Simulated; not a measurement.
# Sn4Pd4Ce4, r2SCAN: a self-consistent calculation at fixed positions

Program: an electronic-structure code (development build), plane waves with its own PAW datasets. The cell matches entry 1525180 of the Crystallography Open Database, at 1.010 times its volume per atom.

## Input

Lengths are in Å, energies in eV and positions fractional. Keys for the starting density, mixing and convergence are left out.

```yaml
crystal:
  lattice:
    - [7.567052, 0.0, 0.0]
    - [0.0, 4.721255, 0.0]
    - [0.0, 0.0, 8.011583]
  atoms:
    - { symbol: Sn, position: [0.301, 0.25, 0.41] }
    - { symbol: Sn, position: [0.199, 0.75, 0.91] }
    - { symbol: Sn, position: [0.801, 0.25, 0.09] }
    - { symbol: Sn, position: [0.699, 0.75, 0.59] }
    - { symbol: Pd, position: [0.199, 0.25, 0.09] }
    - { symbol: Pd, position: [0.301, 0.75, 0.59] }
    - { symbol: Pd, position: [0.699, 0.25, 0.41] }
    - { symbol: Pd, position: [0.801, 0.75, 0.91] }
    - { symbol: Ce, position: [0.0, 0.25, 0.7] }
    - { symbol: Ce, position: [0.5, 0.75, 0.2] }
    - { symbol: Ce, position: [0.5, 0.25, 0.8] }
    - { symbol: Ce, position: [0.0, 0.75, 0.3] }
kpoints:
  mp_grid: { grid: [3, 4, 3], shift: [0.5, 0.5, 0.0] }
magnetization:
  spin_polarized: false
scf:
  occupations: { method: fermi_dirac, width: 0.0137 }
  lower_state_search: standard
hamiltonian:
  pseudopotentials: { kind: paw }
  xc: r2scan
basis:
  ecutwfc: 500
```

## Result

- Free energy: -78466.3619 eV per cell, -6538.8635 eV per atom (its zero depends on the PAW datasets)
- Energy extrapolated to zero smearing: -78466.3597 eV per cell
- Valence electrons: 176
- k-points at the start of the run: 8
- Spin: not polarised

Electrons near each atom are the smooth valence density's integral over a sphere (radii in Å: Sn 1.40, Pd 1.40, Ce 1.40). The spheres may overlap, only waves up to 11 Å⁻¹ are summed, and the values aren't ionic charges.

| Atom | Electrons |
|---|---|
| Sn 1 | 12.42 |
| Sn 2 | 12.42 |
| Sn 3 | 12.42 |
| Sn 4 | 12.42 |
| Pd 5 | 17.34 |
| Pd 6 | 17.34 |
| Pd 7 | 17.34 |
| Pd 8 | 17.34 |
| Ce 9 | 9.24 |
| Ce 10 | 9.24 |
| Ce 11 | 9.24 |
| Ce 12 | 9.24 |

Long-wave Fourier components of the smooth valence density, as its integral over the cell times exp(-iG·r), in electrons:

| h k l | d, Å | Re | Im |
|---|---|---|---|
| 1 0 1 | 5.501 | 18.4 | 0.00 |
| 1 0 -1 | 5.501 | 18.4 | 0.00 |
| 0 1 1 | 4.067 | -26.5 | 0.00 |
| 0 1 -1 | 4.067 | 26.5 | 0.00 |
| 0 0 2 | 4.006 | 19.5 | 0.00 |
| 2 0 0 | 3.784 | -49.9 | 0.00 |
| 1 1 1 | 3.583 | -12.2 | 0.00 |
| 1 1 -1 | 3.583 | -12.2 | 0.00 |
| 1 -1 1 | 3.583 | 12.2 | 0.00 |
| 1 -1 -1 | 3.583 | 12.2 | 0.00 |
| 1 0 2 | 3.540 | -13.1 | 0.00 |
| 1 0 -2 | 3.540 | 13.1 | 0.00 |
| 2 0 1 | 3.421 | -4.71 | 0.00 |
| 2 0 -1 | 3.421 | 4.71 | 0.00 |

This state isn't known to be the ground state.
